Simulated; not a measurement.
# Cs6Ag3Au3Cl18, r2SCAN: a self-consistent calculation at fixed positions

Program: an electronic-structure code (development build), plane waves with its own PAW datasets. The cell is a slab in vacuum. It was generated, and needn't be a real material.

## Input

Lengths are in Å, energies in eV and positions fractional. Keys for the starting density, mixing and convergence are left out.

```yaml
crystal:
  lattice:
    - [7.662959, 0.0, 0.0]
    - [4.087821, 6.359831, 0.0]
    - [0.0, 0.0, 33.78525857]
  atoms:
    - { symbol: Cs, position: [0.439196, 0.447569, 0.34163927] }
    - { symbol: Cs, position: [0.717327, 0.791708, 0.52230642] }
    - { symbol: Cs, position: [0.017828, 0.111247, 0.70225617] }
    - { symbol: Cs, position: [0.781652, 0.784779, 0.2547211] }
    - { symbol: Cs, position: [0.085353, 0.10071, 0.43433848] }
    - { symbol: Cs, position: [0.371414, 0.444754, 0.61270538] }
    - { symbol: Ag, position: [0.76375, 0.780713, 0.38549746] }
    - { symbol: Ag, position: [0.039976, 0.113394, 0.56895162] }
    - { symbol: Ag, position: [0.312106, 0.446981, 0.74841098] }
    - { symbol: Au, position: [0.111298, 0.134912, 0.29731248] }
    - { symbol: Au, position: [0.39285, 0.458756, 0.4750537] }
    - { symbol: Au, position: [0.698939, 0.760895, 0.65754434] }
    - { symbol: Cl, position: [0.415469, 0.96248, 0.34207062] }
    - { symbol: Cl, position: [0.707792, 0.300669, 0.52164259] }
    - { symbol: Cl, position: [0.987696, 0.63269, 0.70177668] }
    - { symbol: Cl, position: [0.267973, 0.300117, 0.25438691] }
    - { symbol: Cl, position: [0.575921, 0.613165, 0.43520572] }
    - { symbol: Cl, position: [0.85837, 0.947181, 0.6133456] }
    - { symbol: Cl, position: [0.793392, 0.284337, 0.25249985] }
    - { symbol: Cl, position: [0.079016, 0.623426, 0.43280558] }
    - { symbol: Cl, position: [0.383326, 0.938231, 0.61751475] }
    - { symbol: Cl, position: [0.932812, 0.976764, 0.33561848] }
    - { symbol: Cl, position: [0.250739, 0.274971, 0.52139831] }
    - { symbol: Cl, position: [0.514659, 0.617939, 0.69804525] }
    - { symbol: Cl, position: [0.931387, 0.45474, 0.33854351] }
    - { symbol: Cl, position: [0.231599, 0.749032, 0.52063731] }
    - { symbol: Cl, position: [0.514014, 0.09439, 0.70127541] }
    - { symbol: Cl, position: [0.2809, 0.801267, 0.25158902] }
    - { symbol: Cl, position: [0.567965, 0.126954, 0.43310344] }
    - { symbol: Cl, position: [0.855937, 0.462691, 0.61175277] }
kpoints:
  mp_grid: { grid: [3, 3, 1], shift: [0.0, 0.0, 0.0] }
magnetization:
  spin_polarized: false
scf:
  occupations: { method: gaussian, width: 0.137 }
  lower_state_search: "off"
hamiltonian:
  pseudopotentials: { kind: paw }
  xc: r2scan
efield:
  axis: 3
  dipole_correction: true
basis:
  ecutwfc: 500
```

## Result

- Free energy: -115955.7480 eV per cell, -3865.1916 eV per atom (its zero depends on the PAW datasets)
- Energy extrapolated to zero smearing: -115955.6883 eV per cell
- Valence electrons: 294
- k-points at the start of the run: 5
- Spin: not polarised

Electrons near each atom are the smooth valence density's integral over a sphere (radii in Å: Cs 1.40, Ag 1.40, Au 1.40, Cl 1.28). The spheres may overlap, only waves up to 11 Å⁻¹ are summed, and the values aren't ionic charges.

| Atom | Electrons |
|---|---|
| Cs 1 | 6.67 |
| Cs 2 | 6.67 |
| Cs 3 | 6.67 |
| Cs 4 | 6.67 |
| Cs 5 | 6.67 |
| Cs 6 | 6.67 |
| Ag 7 | 17.80 |
| Ag 8 | 17.77 |
| Ag 9 | 17.77 |
| Au 10 | 17.60 |
| Au 11 | 17.67 |
| Au 12 | 17.73 |
| Cl 13 | 6.19 |
| Cl 14 | 6.18 |
| Cl 15 | 6.24 |
| Cl 16 | 6.12 |
| Cl 17 | 6.17 |
| Cl 18 | 6.17 |
| Cl 19 | 6.11 |
| Cl 20 | 6.21 |
| Cl 21 | 6.20 |
| Cl 22 | 6.15 |
| Cl 23 | 6.16 |
| Cl 24 | 6.18 |
| Cl 25 | 6.20 |
| Cl 26 | 6.21 |
| Cl 27 | 6.17 |
| Cl 28 | 6.09 |
| Cl 29 | 6.18 |
| Cl 30 | 6.21 |

Long-wave Fourier components of the smooth valence density, as the integral over the cell of the density times exp(-iG·r), in electrons:

| h k l | d, Å | Re | Im |
|---|---|---|---|
| 0 0 1 | 33.785 | -171 | -5.91 |
| 0 0 2 | 16.893 | -22.9 | -1.67 |
| 0 0 3 | 11.262 | 54.6 | 6.45 |
| 0 0 4 | 8.446 | 20.3 | 2.59 |
| 0 0 5 | 6.757 | -29.6 | -8.42 |
| 1 1 0 | 6.680 | -11.7 | 0.10 |
| 1 1 1 | 6.553 | -17.1 | 0.31 |
| 1 1 -1 | 6.553 | 21.0 | 2.56 |
| 1 0 0 | 6.446 | 3.36 | -7.77 |
| 0 1 0 | 6.360 | -3.71 | 1.07 |
| 1 0 1 | 6.332 | 1.62 | -20.9 |
| 1 0 -1 | 6.332 | -2.06 | 13.2 |
| 0 1 1 | 6.250 | -8.30 | -23.4 |
| 0 1 -1 | 6.250 | 6.86 | 14.9 |

This state isn't known to be the ground state.
